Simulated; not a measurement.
# Ir2B2Sb, PBE: a self-consistent calculation at fixed positions

Program: an electronic-structure code (development build), plane waves with its own PAW datasets. The cell is a known structure type with other elements put in, then strained and with its atoms displaced. It was generated, and needn't be a real material.

## Input

Lengths are in Å, energies in eV and positions fractional. Keys for the starting density, mixing and convergence are left out.

```yaml
crystal:
  lattice:
    - [-0.003407, 3.785726, -0.002102]
    - [3.793552, -0.003407, -0.037715]
    - [1.949738, 1.894206, -5.525016]
  atoms:
    - { symbol: Ir, position: [0.75594, 0.236461, 0.496296] }
    - { symbol: Ir, position: [0.242754, 0.74004, 0.509106] }
    - { symbol: B, position: [0.381707, 0.391237, 0.249171] }
    - { symbol: B, position: [0.610997, 0.617627, 0.747253] }
    - { symbol: Sb, position: [0.993619, 0.006841, 0.998076] }
kpoints:
  mp_grid: { grid: [5, 5, 3], shift: [0.0, 0.0, 0.0] }
magnetization:
  spin_polarized: false
scf:
  occupations: { method: fermi_dirac }
  lower_state_search: "off"
hamiltonian:
  pseudopotentials: { kind: paw }
  xc: pbe
basis:
  ecutwfc: 420
```

## Result

- Free energy: -30663.9596 eV per cell, -6132.7919 eV per atom (its zero depends on the PAW datasets)
- Energy extrapolated to zero smearing: -30663.9043 eV per cell
- Valence electrons: 55
- k-points at the start of the run: 38
- Spin: not polarised

Electrons near each atom are the smooth valence density's integral over a sphere (radii in Å: Ir 1.40, B 1.15, Sb 1.40). The spheres may overlap, only waves up to 11 Å⁻¹ are summed, and the values aren't ionic charges.

| Atom | Electrons |
|---|---|
| Ir 1 | 16.08 |
| Ir 2 | 16.09 |
| B 3 | 2.51 |
| B 4 | 2.57 |
| Sb 5 | 12.76 |

Long-wave Fourier components of the smooth valence density, as its integral over the cell times exp(-iG·r), in electrons:

| h k l | d, Å | Re | Im |
|---|---|---|---|
| 0 0 1 | 5.504 | -16.3 | 0.64 |
| 0 1 1 | 3.608 | 6.68 | -0.34 |
| 1 0 1 | 3.581 | 7.79 | 0.44 |
| 1 0 0 | 3.579 | 8.44 | 0.35 |
| 0 1 0 | 3.564 | 7.71 | -0.34 |
| 0 0 2 | 2.752 | 23.9 | -0.48 |
| 1 -1 0 | 2.682 | -7.55 | 2.01 |
| 1 1 1 | 2.677 | -7.53 | -0.99 |
| 0 1 2 | 2.664 | 11.2 | -0.09 |
| 1 0 2 | 2.636 | 8.72 | 0.59 |
| 1 0 -1 | 2.633 | 7.80 | 0.21 |
| 0 1 -1 | 2.611 | 9.62 | -0.43 |
| 1 -1 -1 | 2.424 | 22.5 | -0.32 |
| 1 1 2 | 2.422 | 22.3 | 0.83 |

This state isn't known to be the ground state.
